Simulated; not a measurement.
# O6Sr2CuTe, PBE: a self-consistent calculation at fixed positions

Program: an electronic-structure code (development build), plane waves with its own PAW datasets. The cell is strained, with displaced atoms. It was generated, and needn't be a real material.

## Input

Lengths are in Å, energies in eV and positions fractional. Keys for the starting density, mixing and convergence are left out.

```yaml
crystal:
  lattice:
    - [-0.011752, 5.191763, -0.121732]
    - [5.364375, -0.011752, 0.021328]
    - [2.659687, 2.684893, -4.098191]
  atoms:
    - { symbol: O, position: [0.204866, 0.300498, 0.996593] }
    - { symbol: O, position: [0.291618, 0.791241, 0.010621] }
    - { symbol: O, position: [0.796749, 0.704434, 0.991557] }
    - { symbol: O, position: [0.696352, 0.20343, 0.005245] }
    - { symbol: O, position: [0.286159, 0.284256, 0.436308] }
    - { symbol: O, position: [0.719516, 0.725213, 0.562409] }
    - { symbol: Sr, position: [0.753217, 0.252174, 0.495302] }
    - { symbol: Sr, position: [0.249154, 0.749166, 0.501202] }
    - { symbol: Cu, position: [0.998579, 0.992978, 0.002031] }
    - { symbol: Te, position: [0.50372, 0.499178, 0.997663] }
kpoints:
  mp_grid: { grid: [4, 4, 5], shift: [0.5, 0.5, 0.5] }
magnetization:
  spin_polarized: false
scf:
  occupations: { method: fermi_dirac }
  lower_state_search: "off"
hamiltonian:
  pseudopotentials: { kind: paw }
  xc: pbe
basis:
  ecutwfc: 420
```

## Result

- Free energy: -24098.9404 eV per cell, -2409.8940 eV per atom (its zero depends on the PAW datasets)
- Energy extrapolated to zero smearing: -24098.8898 eV per cell
- Valence electrons: 91
- k-points at the start of the run: 40
- Spin: not polarised

Electrons near each atom are the smooth valence density's integral over a sphere (radii in Å: O 0.95, Sr 1.40, Cu 1.40, Te 1.40). The spheres may overlap, only waves up to 11 Å⁻¹ are summed, and the values aren't ionic charges.

| Atom | Electrons |
|---|---|
| O 1 | 5.84 |
| O 2 | 5.82 |
| O 3 | 5.87 |
| O 4 | 5.84 |
| O 5 | 5.88 |
| O 6 | 5.90 |
| Sr 7 | 8.14 |
| Sr 8 | 8.17 |
| Cu 9 | 19.32 |
| Te 10 | 16.43 |

Long-wave Fourier components of the smooth valence density, as its integral over the cell times exp(-iG·r), in electrons:

| h k l | d, Å | Re | Im |
|---|---|---|---|
| 0 1 0 | 4.487 | 2.22 | 0.83 |
| 1 0 1 | 4.463 | 2.26 | 0.21 |
| 0 1 1 | 4.454 | 2.01 | 0.16 |
| 1 0 0 | 4.277 | 2.57 | 0.30 |
| 0 0 1 | 4.045 | 26.0 | -0.35 |
| 1 -1 0 | 3.737 | 23.1 | -0.83 |
| 1 1 1 | 3.721 | 23.0 | 0.03 |
| 1 -1 1 | 2.800 | 21.6 | -0.26 |
| 1 1 2 | 2.778 | 21.4 | 0.10 |
| 1 1 0 | 2.701 | 21.0 | 1.42 |
| 1 -1 -1 | 2.692 | 20.9 | -1.64 |
| 0 2 1 | 2.682 | 24.6 | 0.88 |
| 2 0 1 | 2.594 | 23.9 | -0.84 |
| 1 0 2 | 2.440 | 8.97 | -0.01 |

This state isn't known to be the ground state.
